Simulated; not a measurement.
# OsO2K2Cl4, a composed functional: a self-consistent calculation at fixed positions

Program: an electronic-structure code (development build), plane waves with its own PAW datasets. The cell is strained, with displaced atoms. It was generated, and needn't be a real material.

## Input

Lengths are in Å, energies in eV and positions fractional. Keys for the starting density, mixing and convergence are left out.

```yaml
crystal:
  lattice:
    - [-3.517962, 3.603179, 4.498683]
    - [3.39203, -3.495474, 4.31204]
    - [3.512136, 3.489648, -4.412642]
  atoms:
    - { symbol: Os, position: [0.991599, 0.970743, 0.969459] }
    - { symbol: O, position: [0.233985, 0.230264, 0.009577] }
    - { symbol: O, position: [0.809975, 0.786248, 0.008378] }
    - { symbol: K, position: [0.738292, 0.245814, 0.506406] }
    - { symbol: K, position: [0.232746, 0.765571, 0.521275] }
    - { symbol: Cl, position: [0.240406, 0.235765, 0.463407] }
    - { symbol: Cl, position: [0.213084, 0.756942, 0.994423] }
    - { symbol: Cl, position: [0.787439, 0.777102, 0.544125] }
    - { symbol: Cl, position: [0.763364, 0.241356, 0.013412] }
kpoints:
  mp_grid: { grid: [2, 2, 2], shift: [0, 0, 0] }
magnetization:
  spin_polarized: false
scf:
  occupations: { method: gaussian, width: 0.255 }
hamiltonian:
  pseudopotentials: { kind: paw }
  xc:
    exchange: pbe
    correlation: pbe
    exx: { coeff: 0.445, omega: 0.237 }
basis:
  ecutwfc: 420
```

## Result

The hybrid ran on the mesh above. Its free energy and density were then corrected to a 3×4×4 mesh, by adding the change that a PBE run showed between the two meshes.

- Free energy: -19925.8090 eV per cell, -2213.9788 eV per atom (its zero depends on the PAW datasets)
- Valence electrons: 74
- k-points at the start of the run: 8
- Spin: not polarised

Electrons near each atom are the smooth valence density's integral over a sphere (radii in Å: Os 1.40, O 0.95, K 1.40, Cl 1.28). The spheres may overlap, only waves up to 11 Å⁻¹ are summed, and the values aren't ionic charges.

| Atom | Electrons |
|---|---|
| Os 1 | 15.41 |
| O 2 | 5.46 |
| O 3 | 5.62 |
| K 4 | 7.80 |
| K 5 | 7.80 |
| Cl 6 | 6.28 |
| Cl 7 | 6.44 |
| Cl 8 | 6.49 |
| Cl 9 | 6.26 |

Long-wave Fourier components of the smooth valence density, as its integral over the cell times exp(-iG·r), in electrons:

| h k l | d, Å | Re | Im |
|---|---|---|---|
| 1 0 0 | 5.590 | 19.4 | 0.18 |
| 1 0 -1 | 5.510 | 16.9 | -2.05 |
| 0 1 -1 | 5.459 | 17.4 | -0.17 |
| 0 1 0 | 5.358 | 17.4 | 1.86 |
| 1 -1 0 | 4.949 | 9.72 | -5.58 |
| 0 0 1 | 4.943 | 9.69 | 2.93 |
| 1 1 -1 | 4.403 | 9.56 | -0.07 |
| 1 -1 1 | 3.546 | 14.7 | -0.09 |
| 1 -1 -1 | 3.451 | 13.5 | -1.64 |
| 2 0 -1 | 3.353 | 12.3 | 1.33 |
| 1 1 -2 | 3.294 | 11.6 | 3.31 |
| 1 1 0 | 3.282 | 11.9 | 6.11 |
| 0 2 -1 | 3.230 | 11.3 | 1.57 |
| 2 -1 0 | 3.004 | 8.92 | -2.09 |

This state isn't known to be the ground state.
